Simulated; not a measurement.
# Sb2Ca4N2, PBE: a self-consistent calculation at fixed positions

Program: an electronic-structure code (development build), plane waves with its own PAW datasets. The cell is a known structure type with other elements put in, then strained and with its atoms displaced. It was generated, and needn't be a real material.

## Input

Lengths are in Å, energies in eV and positions fractional. Keys for the starting density, mixing and convergence are left out.

```yaml
crystal:
  lattice:
    - [3.60764, 0.002615, 0.01298]
    - [1.79634, -10.261209, -0.017369]
    - [-0.018261, -0.011736, -5.046017]
  atoms:
    - { symbol: Sb, position: [0.035082, 0.916708, 0.734731] }
    - { symbol: Sb, position: [0.94997, 0.067352, 0.260218] }
    - { symbol: Ca, position: [0.238265, 0.562573, 0.756598] }
    - { symbol: Ca, position: [0.775763, 0.432851, 0.247372] }
    - { symbol: "N", position: [0.78248, 0.397694, 0.763793] }
    - { symbol: "N", position: [0.194337, 0.610861, 0.235796] }
    - { symbol: Ca, position: [0.37201, 0.246581, 0.72881] }
    - { symbol: Ca, position: [0.630692, 0.746735, 0.267601] }
kpoints:
  mp_grid: { grid: [5, 2, 4], shift: [0.0, 0.5, 0.5] }
magnetization:
  spin_polarized: false
scf:
  occupations: { method: cold, width: 0.0791 }
  lower_state_search: "off"
hamiltonian:
  pseudopotentials: { kind: paw }
  xc: pbe
basis:
  ecutwfc: 420
```

## Result

- Free energy: -21010.0325 eV per cell, -2626.2541 eV per atom (its zero depends on the PAW datasets)
- Energy extrapolated to zero smearing: -21010.0316 eV per cell
- Valence electrons: 80
- k-points at the start of the run: 20
- Spin: not polarised

Electrons near each atom are the smooth valence density's integral over a sphere (radii in Å: Sb 1.40, Ca 1.40, N 1.02). The spheres may overlap, only waves up to 11 Å⁻¹ are summed, and the values aren't ionic charges.

| Atom | Electrons |
|---|---|
| Sb 1 | 13.05 |
| Sb 2 | 13.05 |
| Ca 3 | 8.59 |
| Ca 4 | 8.55 |
| N 5 | 4.72 |
| N 6 | 4.72 |
| Ca 7 | 8.53 |
| Ca 8 | 8.62 |

Long-wave Fourier components of the smooth valence density, as its integral over the cell times exp(-iG·r), in electrons:

| h k l | d, Å | Re | Im |
|---|---|---|---|
| 0 1 0 | 10.262 | 0.40 | 1.25 |
| 0 2 0 | 5.131 | 11.6 | 0.95 |
| 0 0 1 | 5.046 | -2.57 | -0.07 |
| 0 1 1 | 4.537 | 1.24 | -0.48 |
| 0 1 -1 | 4.520 | -6.61 | 0.49 |
| 0 2 1 | 3.606 | -14.0 | -1.34 |
| 0 2 -1 | 3.589 | 16.2 | 0.51 |
| 1 0 0 | 3.554 | 14.4 | 1.09 |
| 1 1 0 | 3.552 | 17.2 | 1.83 |
| 0 3 0 | 3.421 | 1.85 | -0.03 |
| 1 -1 0 | 3.193 | 10.1 | -0.55 |
| 1 2 0 | 3.189 | 8.02 | 2.34 |
| 1 0 -1 | 2.917 | -17.1 | 0.77 |
| 1 1 -1 | 2.913 | 15.2 | -0.28 |

This state isn't known to be the ground state.
